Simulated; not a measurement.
# YO, PBE: a self-consistent calculation at fixed positions

Program: an electronic-structure code (development build), plane waves with its own PAW datasets. The cell is a known structure type with other elements put in, at an estimated volume. It was generated, and needn't be a real material.

## Input

Lengths are in Å, energies in eV and positions fractional. Keys for the starting density, mixing and convergence are left out.

```yaml
crystal:
  lattice:
    - [0.0, 2.464247, 2.464247]
    - [2.464247, 0.0, 2.464247]
    - [2.464247, 2.464247, 0.0]
  atoms:
    - { symbol: "Y", position: [0.0, 0.0, 0.0] }
    - { symbol: O, position: [0.5, 0.5, 0.5] }
kpoints:
  mp_grid: { grid: [6, 6, 6], shift: [0.0, 0.0, 0.0] }
magnetization:
  spin_polarized: false
scf:
  occupations: { method: gaussian, width: 0.1173 }
  lower_state_search: "off"
hamiltonian:
  pseudopotentials: { kind: paw }
  xc: pbe
basis:
  ecutwfc: 420
```

## Result

- Free energy: -4419.1829 eV per cell, -2209.5914 eV per atom (its zero depends on the PAW datasets)
- Energy extrapolated to zero smearing: -4419.1788 eV per cell
- Valence electrons: 17
- k-points at the start of the run: 16
- Spin: not polarised

Electrons near each atom are the smooth valence density's integral over a sphere (radii in Å: Y 1.40, O 0.95). The spheres may overlap, only waves up to 11 Å⁻¹ are summed, and the values aren't ionic charges.

| Atom | Electrons |
|---|---|
| Y 1 | 9.02 |
| O 2 | 5.64 |

Long-wave Fourier components of the smooth valence density, as the integral over the cell of the density times exp(-iG·r), in electrons:

| h k l | d, Å | Re | Im |
|---|---|---|---|
| 0 0 1 | 2.845 | 0.64 | 0.00 |
| 0 1 0 | 2.845 | 0.64 | 0.00 |
| 1 0 0 | 2.845 | 0.64 | 0.00 |
| 1 1 1 | 2.845 | 0.64 | 0.00 |
| 0 1 1 | 2.464 | 7.93 | 0.00 |
| 1 0 1 | 2.464 | 7.93 | 0.00 |
| 1 1 0 | 2.464 | 7.93 | 0.00 |
| 0 1 -1 | 1.742 | 4.43 | 0.00 |
| 1 0 -1 | 1.742 | 4.43 | 0.00 |
| 1 1 2 | 1.742 | 4.43 | 0.00 |
| 1 2 1 | 1.742 | 4.43 | 0.00 |
| 1 -1 0 | 1.742 | 4.43 | 0.00 |
| 2 1 1 | 1.742 | 4.43 | 0.00 |
| 0 1 2 | 1.486 | -0.53 | 0.00 |

This state isn't known to be the ground state.
